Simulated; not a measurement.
# EuCo2As2NCl, a composed functional: a self-consistent calculation at fixed positions

Program: an electronic-structure code (development build), plane waves with its own PAW datasets. The cell is a stack of two films. It was generated, and needn't be a real material.

## Input

Lengths are in Å, energies in eV and positions fractional. Keys for the starting density, mixing and convergence are left out.

```yaml
crystal:
  lattice:
    - [4.011777, -0.004693, 0.000806]
    - [0.004693, -4.004983, -0.007636]
    - [0.002102, 0.019907, 10.41773]
  atoms:
    - { symbol: Eu, position: [0.201055, 0.464716, 0.480654] }
    - { symbol: Co, position: [0.149653, 0.98738, 0.177034] }
    - { symbol: Co, position: [0.708074, 0.475723, 0.220278] }
    - { symbol: As, position: [0.121146, 0.475362, 0.130753] }
    - { symbol: As, position: [0.643108, 0.992577, 0.303443] }
    - { symbol: "N", position: [0.807026, 0.369788, 0.705712] }
    - { symbol: Cl, position: [0.309687, 0.922054, 0.879978] }
kpoints:
  mp_grid: { grid: [5, 5, 2], shift: [0.0, 0.0, 0.5] }
magnetization:
  spin_polarized: false
scf:
  occupations: { method: cold, width: 0.1671 }
hamiltonian:
  pseudopotentials: { kind: paw }
  xc: { exchange: r2scan, correlation: pbesol }
basis:
  ecutwfc: 500
```

## Result

- Free energy: -30261.2583 eV per cell, -4323.0369 eV per atom (its zero depends on the PAW datasets)
- Energy extrapolated to zero smearing: -30261.2593 eV per cell
- Valence electrons: 93
- k-points at the start of the run: 25
- Spin: not polarised

Electrons near each atom are the smooth valence density's integral over a sphere (radii in Å: Eu 1.40, Co 1.39, As 1.40, N 1.02, Cl 1.28). The spheres may overlap, only waves up to 11 Å⁻¹ are summed, and the values aren't ionic charges.

| Atom | Electrons |
|---|---|
| Eu 1 | 14.55 |
| Co 2 | 17.37 |
| Co 3 | 17.75 |
| As 4 | 15.30 |
| As 5 | 14.55 |
| N 6 | 4.13 |
| Cl 7 | 5.99 |

Long-wave Fourier components of the smooth valence density, as its integral over the cell times exp(-iG·r), in electrons:

| h k l | d, Å | Re | Im |
|---|---|---|---|
| 0 0 1 | 10.418 | 3.30 | -47.7 |
| 0 0 2 | 5.209 | -25.0 | -15.5 |
| 1 0 0 | 4.012 | 9.00 | -8.41 |
| 0 1 0 | 4.005 | -9.82 | -5.71 |
| 1 0 1 | 3.744 | 9.91 | -7.58 |
| 1 0 -1 | 3.743 | 1.97 | -0.73 |
| 0 1 -1 | 3.743 | 7.72 | 3.56 |
| 0 1 1 | 3.733 | 5.95 | 3.62 |
| 0 0 3 | 3.473 | -29.7 | 10.2 |
| 0 1 -2 | 3.181 | -6.16 | -12.4 |
| 1 0 2 | 3.179 | -3.74 | -41.0 |
| 1 0 -2 | 3.178 | 13.2 | -5.44 |
| 0 1 2 | 3.169 | -15.0 | 14.4 |
| 1 1 0 | 2.838 | -4.34 | -5.80 |

This state isn't known to be the ground state.
